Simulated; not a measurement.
# W4C4, HSE06: a self-consistent calculation at fixed positions

Program: an electronic-structure code (development build), plane waves with its own PAW datasets. The cell is strained, with displaced atoms. It was generated, and needn't be a real material.

## Input

Lengths are in Å, energies in eV and positions fractional. Keys for the starting density, mixing and convergence are left out.

```yaml
crystal:
  lattice:
    - [4.280204, 2.535628, -0.015757]
    - [-1.369187, 2.435953, -0.032127]
    - [2.840715, -0.013519, 5.441025]
  atoms:
    - { symbol: W, position: [0.011278, 0.995033, 0.000162] }
    - { symbol: W, position: [0.521196, 0.49056, 0.98681] }
    - { symbol: W, position: [0.260421, 0.75965, 0.506948] }
    - { symbol: W, position: [0.757779, 0.248148, 0.485548] }
    - { symbol: C, position: [0.182127, 0.130839, 0.262666] }
    - { symbol: C, position: [0.712306, 0.61307, 0.22842] }
    - { symbol: C, position: [0.453471, 0.932982, 0.777711] }
    - { symbol: C, position: [0.962706, 0.391015, 0.754561] }
kpoints:
  mp_grid: { grid: [3, 5, 2], shift: [0, 0, 0] }
magnetization:
  spin_polarized: false
scf:
  occupations: { method: fermi_dirac }
hamiltonian:
  pseudopotentials: { kind: paw }
  xc: hse06
basis:
  ecutwfc: 420
```

## Result

The hybrid ran on the mesh above. Its free energy and density were then corrected to a 4×7×4 mesh, by adding the change that a PBE run showed between the two meshes.

- Free energy: -42545.6977 eV per cell, -5318.2122 eV per atom (its zero depends on the PAW datasets)
- Valence electrons: 72
- k-points at the start of the run: 16
- Spin: not polarised

Electrons near each atom are the smooth valence density's integral over a sphere (radii in Å: W 1.40, C 1.06). The spheres may overlap, only waves up to 11 Å⁻¹ are summed, and the values aren't ionic charges.

| Atom | Electrons |
|---|---|
| W 1 | 13.64 |
| W 2 | 13.61 |
| W 3 | 13.26 |
| W 4 | 13.32 |
| C 5 | 4.30 |
| C 6 | 4.40 |
| C 7 | 4.44 |
| C 8 | 4.36 |

Long-wave Fourier components of the smooth valence density, as its integral over the cell times exp(-iG·r), in electrons:

| h k l | d, Å | Re | Im |
|---|---|---|---|
| 0 0 1 | 5.432 | 0.92 | 0.38 |
| 1 0 0 | 4.532 | 0.53 | 0.67 |
| 1 0 1 | 4.512 | 1.24 | -0.24 |
| 1 0 -1 | 2.936 | -1.46 | 1.88 |
| 1 0 2 | 2.919 | -1.46 | -1.09 |
| 0 1 -1 | 2.720 | 0.04 | 0.35 |
| 0 0 2 | 2.716 | 17.4 | 2.37 |
| 0 1 0 | 2.690 | 0.61 | -0.86 |
| 2 0 1 | 2.487 | 18.6 | 3.39 |
| 1 1 0 | 2.459 | 18.3 | -7.55 |
| 1 -1 1 | 2.412 | 18.8 | -7.74 |
| 2 0 0 | 2.266 | 0.22 | -1.22 |
| 1 1 -1 | 2.260 | 0.37 | 0.62 |
| 2 0 2 | 2.256 | -0.59 | 0.62 |

This state isn't known to be the ground state.
